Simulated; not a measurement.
# S2TlCr2, HSE06: a self-consistent calculation at fixed positions

Program: an electronic-structure code (development build), plane waves with its own PAW datasets. The cell is a known structure type with other elements put in, at an estimated volume. It was generated, and needn't be a real material.

## Input

Lengths are in Å, energies in eV and positions fractional. Keys for the starting density, mixing and convergence are left out.

```yaml
crystal:
  lattice:
    - [0.0, 3.75368, 0.0]
    - [3.75368, 0.0, 0.0]
    - [1.87684, 1.87684, -6.499957]
  atoms:
    - { symbol: S, position: [0.3474, 0.3474, 0.3052], spin: 0.0 }
    - { symbol: S, position: [0.6526, 0.6526, 0.6948], spin: 0.0 }
    - { symbol: Tl, position: [0.0, 0.0, 0.0], spin: 0.0 }
    - { symbol: Cr, position: [0.75, 0.25, 0.5], spin: 3.0 }
    - { symbol: Cr, position: [0.25, 0.75, 0.5], spin: -3.0 }
kpoints:
  mp_grid: { grid: [5, 5, 3], shift: [0, 0, 0] }
magnetization:
  spin_polarized: true
scf:
  occupations: { method: fermi_dirac, width: 0.0119 }
hamiltonian:
  pseudopotentials: { kind: paw }
  xc: hse06
basis:
  ecutwfc: 420
```

## Result

- Free energy: -20008.0815 eV per cell, -4001.6163 eV per atom (its zero depends on the PAW datasets)
- Energy extrapolated to zero smearing: -20008.0814 eV per cell
- Valence electrons: 53
- k-points at the start of the run: 24
- Spin: collinear
- Total spin moment of the cell: about 0.2 μB

Electrons near each atom are the smooth valence density's integral over a sphere (radii in Å: S 1.32, Tl 1.40, Cr 1.40). The spheres may overlap, only waves up to 11 Å⁻¹ are summed, and the values aren't ionic charges. The spin moments are the program's own, from other spheres that don't overlap.

| Atom | Electrons | Spin moment, μB |
|---|---|---|
| S 1 | 5.75 | 0.01 |
| S 2 | 5.75 | 0.01 |
| Tl 3 | 11.16 | 0.00 |
| Cr 4 | 13.94 | 2.96 |
| Cr 5 | 13.93 | -2.86 |

Long-wave Fourier components of the smooth valence density, as its integral over the cell times exp(-iG·r), in electrons:

| h k l | d, Å | Re | Im |
|---|---|---|---|
| 0 0 1 | 6.500 | -17.7 | 0.00 |
| 0 1 0 | 3.606 | 4.23 | -0.01 |
| 0 1 1 | 3.606 | 4.23 | 0.01 |
| 1 0 0 | 3.606 | 4.23 | 0.01 |
| 1 0 1 | 3.606 | 4.23 | -0.01 |
| 0 0 2 | 3.250 | 22.7 | 0.00 |
| 0 1 2 | 2.837 | 11.1 | -0.01 |
| 0 1 -1 | 2.837 | 11.1 | 0.01 |
| 1 0 2 | 2.837 | 11.1 | 0.01 |
| 1 0 -1 | 2.837 | 11.1 | -0.01 |
| 1 1 1 | 2.654 | -6.98 | 0.00 |
| 1 -1 0 | 2.654 | -6.98 | 0.00 |
| 1 1 0 | 2.457 | 20.5 | 0.00 |
| 1 1 2 | 2.457 | 20.5 | 0.00 |

This state isn't known to be the ground state. A hybrid can settle in a wrong state on a partly filled d or f shell, so these values are doubtful.
